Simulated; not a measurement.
# Cd4Ge4Er4, a composed functional: a self-consistent calculation at fixed positions

Program: an electronic-structure code (development build), plane waves with its own PAW datasets. The cell is a known structure type with other elements put in, then strained and with its atoms displaced. It was generated, and needn't be a real material.

## Input

Lengths are in Å, energies in eV and positions fractional. Keys for the starting density, mixing and convergence are left out.

```yaml
crystal:
  lattice:
    - [7.545653, 0.068441, -0.010705]
    - [0.040002, 4.420495, 0.005924]
    - [-0.012411, 0.011751, 8.816271]
  atoms:
    - { symbol: Cd, position: [0.143886, 0.266246, 0.056192] }
    - { symbol: Cd, position: [0.347966, 0.736179, 0.529986] }
    - { symbol: Cd, position: [0.645718, 0.262534, 0.443538] }
    - { symbol: Cd, position: [0.865728, 0.74037, 0.943542] }
    - { symbol: Ge, position: [0.268542, 0.272405, 0.378501] }
    - { symbol: Ge, position: [0.229941, 0.753858, 0.887265] }
    - { symbol: Ge, position: [0.778205, 0.230149, 0.119205] }
    - { symbol: Ge, position: [0.732745, 0.734155, 0.622597] }
    - { symbol: Er, position: [0.017562, 0.244027, 0.671273] }
    - { symbol: Er, position: [0.454851, 0.741357, 0.173342] }
    - { symbol: Er, position: [0.535944, 0.238153, 0.823841] }
    - { symbol: Er, position: [0.964257, 0.740646, 0.336137] }
kpoints:
  mp_grid: { grid: [3, 4, 2], shift: [0.5, 0.0, 0.0] }
magnetization:
  spin_polarized: false
scf:
  occupations: { method: fermi_dirac }
  lower_state_search: "off"
hamiltonian:
  pseudopotentials: { kind: paw }
  xc: { exchange: slater, correlation: lda }
basis:
  ecutwfc: 420
```

## Result

- Free energy: -96787.3702 eV per cell, -8065.6142 eV per atom (its zero depends on the PAW datasets)
- Energy extrapolated to zero smearing: -96786.2117 eV per cell
- Valence electrons: 224
- k-points at the start of the run: 14
- Spin: not polarised

Electrons near each atom are the smooth valence density's integral over a sphere (radii in Å: Cd 1.40, Ge 1.40, Er 1.40). The spheres may overlap, only waves up to 11 Å⁻¹ are summed, and the values aren't ionic charges.

| Atom | Electrons |
|---|---|
| Cd 1 | 18.81 |
| Cd 2 | 18.85 |
| Cd 3 | 18.79 |
| Cd 4 | 18.79 |
| Ge 5 | 12.99 |
| Ge 6 | 12.90 |
| Ge 7 | 12.88 |
| Ge 8 | 12.93 |
| Er 9 | 19.95 |
| Er 10 | 19.95 |
| Er 11 | 19.95 |
| Er 12 | 19.95 |

Long-wave Fourier components of the smooth valence density, as its integral over the cell times exp(-iG·r), in electrons:

| h k l | d, Å | Re | Im |
|---|---|---|---|
| 0 0 1 | 8.816 | -1.79 | -2.70 |
| 1 0 0 | 7.545 | 3.51 | -0.09 |
| 1 0 -1 | 5.740 | 16.4 | -3.82 |
| 1 0 1 | 5.724 | 4.98 | 0.33 |
| 0 1 0 | 4.420 | -6.47 | 0.21 |
| 0 0 2 | 4.408 | 17.4 | 5.03 |
| 0 1 1 | 3.955 | 13.4 | 2.62 |
| 0 1 -1 | 3.947 | -6.21 | -3.96 |
| 1 1 0 | 3.844 | 3.82 | 3.13 |
| 1 0 -2 | 3.811 | -1.72 | -1.87 |
| 1 0 2 | 3.801 | 5.79 | -6.62 |
| 1 -1 0 | 3.784 | -4.16 | 1.77 |
| 2 0 0 | 3.772 | 3.21 | 6.46 |
| 1 1 1 | 3.525 | -9.64 | -1.15 |

This state isn't known to be the ground state.
